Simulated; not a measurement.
# Ir4Al2Nb2BC2N, r2SCAN: a self-consistent calculation at fixed positions

Program: an electronic-structure code (development build), plane waves with its own PAW datasets. The cell is a stack of two films. It was generated, and needn't be a real material.

## Input

Lengths are in Å, energies in eV and positions fractional. Keys for the starting density, mixing and convergence are left out.

```yaml
crystal:
  lattice:
    - [3.550327, 0.005981, -0.013096]
    - [-1.117431, 4.135087, 0.006558]
    - [-0.040351, 0.006279, 10.805398]
  atoms:
    - { symbol: Ir, position: [0.28475, 0.158171, 0.043046] }
    - { symbol: Ir, position: [0.997717, 0.531663, 0.443135] }
    - { symbol: Ir, position: [0.686446, 0.865972, 0.249007] }
    - { symbol: Ir, position: [0.390621, 0.236953, 0.645236] }
    - { symbol: Al, position: [0.352036, 0.241276, 0.363729] }
    - { symbol: Al, position: [0.035896, 0.557199, 0.747262] }
    - { symbol: Nb, position: [0.069839, 0.554828, 0.140721] }
    - { symbol: Nb, position: [0.701141, 0.875333, 0.550768] }
    - { symbol: B, position: [0.985372, 0.97757, 0.924144] }
    - { symbol: C, position: [0.523178, 0.181174, 0.876871] }
    - { symbol: C, position: [0.467986, 0.482997, 0.913338] }
    - { symbol: "N", position: [0.929478, 0.644731, 0.873293] }
kpoints:
  mp_grid: { grid: [5, 4, 2], shift: [0.5, 0.5, 0.5] }
magnetization:
  spin_polarized: false
scf:
  occupations: { method: cold, width: 0.1742 }
  lower_state_search: "off"
hamiltonian:
  pseudopotentials: { kind: paw }
  xc: r2scan
basis:
  ecutwfc: 500
```

## Result

- Free energy: -59036.7564 eV per cell, -4919.7297 eV per atom (its zero depends on the PAW datasets)
- Energy extrapolated to zero smearing: -59036.7586 eV per cell
- Valence electrons: 116
- k-points at the start of the run: 20
- Spin: not polarised

Electrons near each atom are the smooth valence density's integral over a sphere (radii in Å: Ir 1.40, Al 1.40, Nb 1.40, B 1.15, C 1.06, N 1.02). The spheres may overlap, only waves up to 11 Å⁻¹ are summed, and the values aren't ionic charges.

| Atom | Electrons |
|---|---|
| Ir 1 | 17.11 |
| Ir 2 | 16.40 |
| Ir 3 | 16.12 |
| Ir 4 | 16.25 |
| Al 5 | 2.75 |
| Al 6 | 3.83 |
| Nb 7 | 11.67 |
| Nb 8 | 11.65 |
| B 9 | 4.03 |
| C 10 | 4.17 |
| C 11 | 4.26 |
| N 12 | 5.36 |

Long-wave Fourier components of the smooth valence density, as its integral over the cell times exp(-iG·r), in electrons:

| h k l | d, Å | Re | Im |
|---|---|---|---|
| 0 0 1 | 10.805 | -3.19 | -8.99 |
| 0 0 2 | 5.403 | 12.2 | -13.9 |
| 0 1 0 | 4.137 | -1.49 | -2.23 |
| 0 1 1 | 3.865 | 20.2 | -6.82 |
| 0 1 -1 | 3.862 | -10.9 | -8.00 |
| 0 0 3 | 3.602 | -2.58 | 7.90 |
| 1 0 0 | 3.429 | 0.65 | -2.76 |
| 0 1 2 | 3.287 | -15.0 | -17.6 |
| 0 1 -2 | 3.283 | 6.33 | 1.24 |
| 1 0 -1 | 3.275 | -7.43 | -2.98 |
| 1 0 1 | 3.262 | 5.60 | -23.7 |
| 1 -1 0 | 3.058 | 5.11 | -7.30 |
| 1 -1 -1 | 2.948 | -8.13 | -15.5 |
| 1 -1 1 | 2.937 | 21.4 | -0.80 |

This state isn't known to be the ground state.
